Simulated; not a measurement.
# O8Si4Ag2, a composed functional: a self-consistent calculation at fixed positions

Program: an electronic-structure code (development build), plane waves with its own PAW datasets. The cell is a known structure type with other elements put in, at an estimated volume. It was generated, and needn't be a real material.

## Input

Lengths are in Å, energies in eV and positions fractional. Keys for the starting density, mixing and convergence are left out.

```yaml
crystal:
  lattice:
    - [5.271695, 3.148935, 0.0]
    - [5.271695, -3.148935, 0.0]
    - [1.585653, 0.0, -4.794577]
  atoms:
    - { symbol: O, position: [0.49453, 0.79275, 0.0195] }
    - { symbol: O, position: [0.20725, 0.50547, 0.4805] }
    - { symbol: O, position: [0.50547, 0.20725, 0.9805] }
    - { symbol: O, position: [0.79275, 0.49453, 0.5195] }
    - { symbol: Si, position: [0.92276, 0.70736, 0.3717] }
    - { symbol: Si, position: [0.29264, 0.07724, 0.1283] }
    - { symbol: Si, position: [0.07724, 0.29264, 0.6283] }
    - { symbol: Si, position: [0.70736, 0.92276, 0.8717] }
    - { symbol: Ag, position: [0.34699, 0.65301, 0.75] }
    - { symbol: Ag, position: [0.65301, 0.34699, 0.25] }
    - { symbol: O, position: [0.95441, 0.77231, 0.0287] }
    - { symbol: O, position: [0.22769, 0.04559, 0.4713] }
    - { symbol: O, position: [0.04559, 0.22769, 0.9713] }
    - { symbol: O, position: [0.77231, 0.95441, 0.5287] }
kpoints:
  mp_grid: { grid: [4, 4, 4], shift: [0.0, 0.0, 0.0] }
magnetization:
  spin_polarized: false
scf:
  occupations: { method: fermi_dirac }
  lower_state_search: "off"
hamiltonian:
  pseudopotentials: { kind: paw }
  xc: { exchange: slater, correlation: vwn5 }
basis:
  ecutwfc: 420
```

## Result

- Free energy: -21798.3438 eV per cell, -1557.0246 eV per atom (its zero depends on the PAW datasets)
- Energy extrapolated to zero smearing: -21798.2988 eV per cell
- Valence electrons: 102
- k-points at the start of the run: 24
- Spin: not polarised

Electrons near each atom are the smooth valence density's integral over a sphere (radii in Å: O 0.95, Si 1.40, Ag 1.40). The spheres may overlap, only waves up to 11 Å⁻¹ are summed, and the values aren't ionic charges.

| Atom | Electrons |
|---|---|
| O 1 | 5.80 |
| O 2 | 5.80 |
| O 3 | 5.80 |
| O 4 | 5.80 |
| Si 5 | 6.41 |
| Si 6 | 6.41 |
| Si 7 | 6.41 |
| Si 8 | 6.41 |
| Ag 9 | 18.06 |
| Ag 10 | 18.06 |
| O 11 | 5.91 |
| O 12 | 5.91 |
| O 13 | 5.91 |
| O 14 | 5.91 |

Long-wave Fourier components of the smooth valence density, as its integral over the cell times exp(-iG·r), in electrons:

| h k l | d, Å | Re | Im |
|---|---|---|---|
| 0 1 0 | 5.331 | -11.9 | 0.00 |
| 1 0 0 | 5.331 | -11.9 | 0.00 |
| 1 1 0 | 5.005 | 17.9 | 0.00 |
| 0 1 1 | 3.904 | -13.3 | 0.00 |
| 1 0 1 | 3.904 | 13.3 | 0.00 |
| 0 1 -1 | 3.301 | 25.2 | 0.00 |
| 1 0 -1 | 3.301 | -25.2 | 0.00 |
| 1 -1 0 | 3.149 | -6.09 | 0.00 |
| 1 2 0 | 2.949 | -20.0 | 0.00 |
| 2 1 0 | 2.949 | -20.0 | 0.00 |
| 1 2 1 | 2.896 | -24.4 | 0.00 |
| 2 1 1 | 2.896 | 24.4 | 0.00 |
| 0 2 0 | 2.665 | -8.05 | 0.00 |
| 2 0 0 | 2.665 | -8.05 | 0.00 |

This state isn't known to be the ground state.
